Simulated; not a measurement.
# AuPb3, a composed functional: a self-consistent calculation at fixed positions

Program: an electronic-structure code (development build), plane waves with its own PAW datasets. The system is an isolated atom, molecule or cluster in a periodic box.

## Input

Lengths are in Å, energies in eV and positions fractional. Keys for the starting density, mixing and convergence are left out.

```yaml
crystal:
  lattice:
    - [13.671744, 0.0, 0.0]
    - [0.0, 11.263453, 0.0]
    - [0.0, 0.0, 11.36354]
  atoms:
    - { symbol: Au, position: [0.366654421, 0.393264753, 0.61019902] }
    - { symbol: Pb, position: [0.323990797, 0.497643825, 0.38980098] }
    - { symbol: Pb, position: [0.497631127, 0.548314267, 0.492079798] }
    - { symbol: Pb, position: [0.676009203, 0.606735247, 0.602757163] }
kpoints:
  mp_grid: { grid: [1, 1, 1], shift: [0.0, 0.0, 0.0] }
magnetization:
  spin_polarized: false
scf:
  occupations: { method: fermi_dirac }
  lower_state_search: "off"
hamiltonian:
  pseudopotentials: { kind: paw }
  xc: { exchange: r2scan, correlation: pbe }
total_charge: -1
basis:
  ecutwfc: 500
```

## Result

- Free energy: -48914.9559 eV per cell, -12228.7390 eV per atom (its zero depends on the PAW datasets)
- Energy extrapolated to zero smearing: -48914.8801 eV per cell
- Valence electrons: 62
- k-points at the start of the run: 1
- Spin: not polarised

Electrons near each atom are the smooth valence density's integral over a sphere (radii in Å: Au 1.40, Pb 1.40). The spheres may overlap, only waves up to 11 Å⁻¹ are summed, and the values aren't ionic charges.

| Atom | Electrons |
|---|---|
| Au 1 | 17.78 |
| Pb 2 | 12.01 |
| Pb 3 | 12.11 |
| Pb 4 | 11.95 |

Long-wave Fourier components of the smooth valence density, as its integral over the cell times exp(-iG·r), in electrons:

| h k l | d, Å | Re | Im |
|---|---|---|---|
| 1 0 0 | 13.672 | -38.4 | -14.0 |
| 0 0 1 | 11.364 | -48.8 | 10.7 |
| 0 1 0 | 11.264 | -51.2 | 0.71 |
| 1 0 1 | 8.739 | 25.5 | 3.29 |
| 1 0 -1 | 8.739 | 37.0 | 17.0 |
| 1 1 0 | 8.693 | 16.4 | 13.2 |
| 1 -1 0 | 8.693 | 47.7 | 13.0 |
| 0 1 1 | 8.000 | 42.9 | -7.77 |
| 0 1 -1 | 8.000 | 38.1 | 4.75 |
| 1 1 1 | 6.904 | -11.5 | -13.4 |
| 1 1 -1 | 6.904 | -17.6 | -4.08 |
| 1 -1 1 | 6.904 | -29.7 | 3.06 |
| 1 -1 -1 | 6.904 | -46.4 | -23.7 |
| 2 0 0 | 6.836 | -4.34 | 17.4 |

This state isn't known to be the ground state.
